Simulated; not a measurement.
# Si8Li4Ca4, PBE: a self-consistent calculation at fixed positions

Program: an electronic-structure code (development build), plane waves with its own PAW datasets. The cell is disordered. It was generated, and needn't be a real material.

## Input

Lengths are in Å, energies in eV and positions fractional. Keys for the starting density, mixing and convergence are left out.

```yaml
crystal:
  lattice:
    - [8.366267, 0.273162, 0.26392]
    - [-0.685101, 7.241246, 0.638852]
    - [0.409979, 0.285335, 5.651014]
  atoms:
    - { symbol: Si, position: [0.149696, 0.573272, 0.971546] }
    - { symbol: Si, position: [0.543348, 0.631073, 0.323191] }
    - { symbol: Si, position: [0.958566, 0.411342, 0.602718] }
    - { symbol: Si, position: [0.418671, 0.23185, 0.889859] }
    - { symbol: Li, position: [0.800227, 0.809703, 0.417618] }
    - { symbol: Li, position: [0.175837, 0.183726, 0.649221] }
    - { symbol: Li, position: [0.866504, 0.473889, 0.188997] }
    - { symbol: Li, position: [0.25194, 0.55479, 0.527583] }
    - { symbol: Si, position: [0.067157, 0.823709, 0.609544] }
    - { symbol: Si, position: [0.690261, 0.510681, 0.716172] }
    - { symbol: Si, position: [0.821595, 0.752487, 0.901117] }
    - { symbol: Si, position: [0.146461, 0.909268, 0.991128] }
    - { symbol: Ca, position: [0.671324, 0.170981, 0.520653] }
    - { symbol: Ca, position: [0.36746, 0.9653, 0.32575] }
    - { symbol: Ca, position: [0.865655, 0.118511, 0.997736] }
    - { symbol: Ca, position: [0.465029, 0.769867, 0.844954] }
kpoints:
  mp_grid: { grid: [2, 3, 3], shift: [0.0, 0.5, 0.5] }
magnetization:
  spin_polarized: false
scf:
  occupations: { method: fermi_dirac }
  lower_state_search: "off"
hamiltonian:
  pseudopotentials: { kind: paw }
  xc: pbe
basis:
  ecutwfc: 420
```

## Result

- Free energy: -13169.7147 eV per cell, -823.1072 eV per atom (its zero depends on the PAW datasets)
- Energy extrapolated to zero smearing: -13169.5828 eV per cell
- Valence electrons: 84
- k-points at the start of the run: 10
- Spin: not polarised

Electrons near each atom are the smooth valence density's integral over a sphere (radii in Å: Si 1.40, Li 1.40, Ca 1.40). The spheres may overlap, only waves up to 11 Å⁻¹ are summed, and the values aren't ionic charges.

| Atom | Electrons |
|---|---|
| Si 1 | 3.05 |
| Si 2 | 3.05 |
| Si 3 | 3.19 |
| Si 4 | 2.92 |
| Li 5 | 2.80 |
| Li 6 | 2.80 |
| Li 7 | 2.86 |
| Li 8 | 2.83 |
| Si 9 | 3.26 |
| Si 10 | 3.29 |
| Si 11 | 3.27 |
| Si 12 | 3.29 |
| Ca 13 | 8.54 |
| Ca 14 | 8.58 |
| Ca 15 | 8.54 |
| Ca 16 | 8.57 |

Long-wave Fourier components of the smooth valence density, as its integral over the cell times exp(-iG·r), in electrons:

| h k l | d, Å | Re | Im |
|---|---|---|---|
| 1 0 0 | 8.306 | -4.86 | 4.93 |
| 0 1 0 | 7.220 | 10.6 | 4.52 |
| 1 -1 0 | 5.658 | -12.9 | 3.79 |
| 0 0 1 | 5.588 | -0.42 | 7.39 |
| 1 1 0 | 5.261 | 5.50 | -7.64 |
| 1 0 1 | 4.902 | 4.59 | 0.14 |
| 0 1 1 | 4.746 | 0.83 | -0.22 |
| 1 0 -1 | 4.409 | 6.62 | -0.96 |
| 1 1 1 | 4.210 | 2.52 | -0.88 |
| 2 0 0 | 4.153 | -2.26 | 9.29 |
| 0 1 -1 | 4.152 | 1.87 | 7.99 |
| 1 -1 -1 | 4.037 | 11.5 | 3.63 |
| 1 -1 1 | 3.918 | 0.36 | 11.0 |
| 2 -1 0 | 3.720 | 1.29 | 0.32 |

This state isn't known to be the ground state.
